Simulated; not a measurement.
# Be7Cl, PBE: a self-consistent calculation at fixed positions

Program: an electronic-structure code (development build), plane waves with its own PAW datasets. The cell is a crystal's, with a point defect. It was generated, and needn't be a real material.

## Input

Lengths are in Å, energies in eV and positions fractional. Keys for the starting density, mixing and convergence are left out.

```yaml
crystal:
  lattice:
    - [2.454893, 0.062571, -3.845108]
    - [-2.474614, 4.159942, -0.081676]
    - [2.515791, -0.050184, 3.883937]
  atoms:
    - { symbol: Be, position: [0.017014, 0.290878, 0.294328] }
    - { symbol: Be, position: [0.00678, 0.861746, 0.321503] }
    - { symbol: Be, position: [0.533343, 0.318261, 0.769831] }
    - { symbol: Be, position: [0.558493, 0.88144, 0.828721] }
    - { symbol: Be, position: [0.410507, 0.105995, 0.177796] }
    - { symbol: Be, position: [0.44599, 0.636895, 0.231474] }
    - { symbol: Cl, position: [0.965548, 0.15847, 0.64454] }
    - { symbol: Be, position: [0.992969, 0.698467, 0.742726] }
kpoints:
  mp_grid: { grid: [5, 4, 5], shift: [0.5, 0.0, 0.5] }
magnetization:
  spin_polarized: false
scf:
  occupations: { method: gaussian, width: 0.0218 }
  lower_state_search: "off"
hamiltonian:
  pseudopotentials: { kind: paw }
  xc: pbe
total_charge: -1
basis:
  ecutwfc: 420
```

## Result

- Free energy: -1714.2585 eV per cell, -214.2823 eV per atom (its zero depends on the PAW datasets)
- Energy extrapolated to zero smearing: -1714.2582 eV per cell
- Valence electrons: 22
- k-points at the start of the run: 51
- Spin: not polarised

Electrons near each atom are the smooth valence density's integral over a sphere (radii in Å: Be 1.31, Cl 1.28). The spheres may overlap, only waves up to 11 Å⁻¹ are summed, and the values aren't ionic charges.

| Atom | Electrons |
|---|---|
| Be 1 | 2.42 |
| Be 2 | 2.65 |
| Be 3 | 2.04 |
| Be 4 | 2.16 |
| Be 5 | 2.19 |
| Be 6 | 1.96 |
| Cl 7 | 6.71 |
| Be 8 | 2.11 |

Long-wave Fourier components of the smooth valence density, as its integral over the cell times exp(-iG·r), in electrons:

| h k l | d, Å | Re | Im |
|---|---|---|---|
| 0 1 0 | 4.165 | 3.26 | -3.22 |
| 1 0 -1 | 3.863 | -2.22 | -3.02 |
| 0 1 -1 | 3.775 | -3.24 | 0.75 |
| 1 0 0 | 3.745 | 3.58 | 0.52 |
| 0 0 1 | 3.740 | -2.22 | 2.53 |
| 1 -1 0 | 3.685 | 1.47 | 3.20 |
| 1 1 -1 | 2.875 | -2.53 | -0.07 |
| 1 -1 -1 | 2.791 | 0.56 | -1.98 |
| 1 -1 1 | 2.485 | -2.27 | -1.05 |
| 0 2 -1 | 2.330 | -0.64 | 2.00 |
| 1 1 0 | 2.330 | 1.50 | -1.48 |
| 0 1 1 | 2.306 | 0.66 | 2.01 |
| 1 -2 0 | 2.286 | -1.41 | 1.51 |
| 1 1 -2 | 2.232 | 1.03 | 1.58 |

This state isn't known to be the ground state.
